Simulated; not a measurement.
# Sb2K6P, r2SCAN: a self-consistent calculation at fixed positions

Program: an electronic-structure code (development build), plane waves with its own PAW datasets. The cell is a crystal's, with a point defect. It was generated, and needn't be a real material.

## Input

Lengths are in Å, energies in eV and positions fractional. Keys for the starting density, mixing and convergence are left out.

```yaml
crystal:
  lattice:
    - [3.001297, 5.382033, -0.078661]
    - [-3.064422, 5.418478, 0.016499]
    - [-0.168887, -0.063695, 10.441377]
  atoms:
    - { symbol: Sb, position: [0.326077, 0.332481, 0.252137] }
    - { symbol: Sb, position: [0.658305, 0.681575, 0.749839] }
    - { symbol: K, position: [0.001618, 0.993212, 0.24853] }
    - { symbol: K, position: [0.997409, 0.99703, 0.749342] }
    - { symbol: K, position: [0.324414, 0.337682, 0.585342] }
    - { symbol: K, position: [0.662117, 0.659874, 0.089673] }
    - { symbol: K, position: [0.335724, 0.33123, 0.913456] }
    - { symbol: K, position: [0.660748, 0.676983, 0.419222] }
    - { symbol: P, position: [0.838864, 0.964594, 0.984933] }
kpoints:
  mp_grid: { grid: [4, 4, 2], shift: [0.0, 0.0, 0.0] }
magnetization:
  spin_polarized: false
scf:
  occupations: { method: fermi_dirac }
  lower_state_search: "off"
hamiltonian:
  pseudopotentials: { kind: paw }
  xc: r2scan
basis:
  ecutwfc: 500
```

## Result

- Free energy: -23014.1732 eV per cell, -2557.1304 eV per atom (its zero depends on the PAW datasets)
- Energy extrapolated to zero smearing: -23014.0595 eV per cell
- Valence electrons: 89
- k-points at the start of the run: 20
- Spin: not polarised

Electrons near each atom are the smooth valence density's integral over a sphere (radii in Å: Sb 1.40, K 1.40, P 1.39). The spheres may overlap, only waves up to 11 Å⁻¹ are summed, and the values aren't ionic charges.

| Atom | Electrons |
|---|---|
| Sb 1 | 13.05 |
| Sb 2 | 13.04 |
| K 3 | 7.87 |
| K 4 | 7.91 |
| K 5 | 7.83 |
| K 6 | 7.87 |
| K 7 | 7.88 |
| K 8 | 7.83 |
| P 9 | 4.21 |

Long-wave Fourier components of the smooth valence density, as its integral over the cell times exp(-iG·r), in electrons:

| h k l | d, Å | Re | Im |
|---|---|---|---|
| 0 0 1 | 10.437 | 4.40 | 0.48 |
| 1 1 0 | 5.400 | -12.3 | 3.91 |
| 0 1 0 | 5.314 | -7.68 | 1.87 |
| 1 0 0 | 5.260 | -10.7 | 2.24 |
| 0 0 2 | 5.218 | -22.1 | 0.57 |
| 1 1 -1 | 4.820 | -5.79 | 3.25 |
| 0 1 1 | 4.779 | -6.00 | 1.55 |
| 1 1 1 | 4.772 | 10.2 | 3.17 |
| 1 0 -1 | 4.762 | 11.1 | 3.69 |
| 0 1 -1 | 4.694 | 12.5 | -0.86 |
| 1 0 1 | 4.635 | -7.37 | 2.64 |
| 1 1 -2 | 3.775 | -4.00 | 2.22 |
| 1 0 -2 | 3.768 | -5.87 | 3.01 |
| 0 1 2 | 3.765 | -4.83 | 0.94 |

This state isn't known to be the ground state.
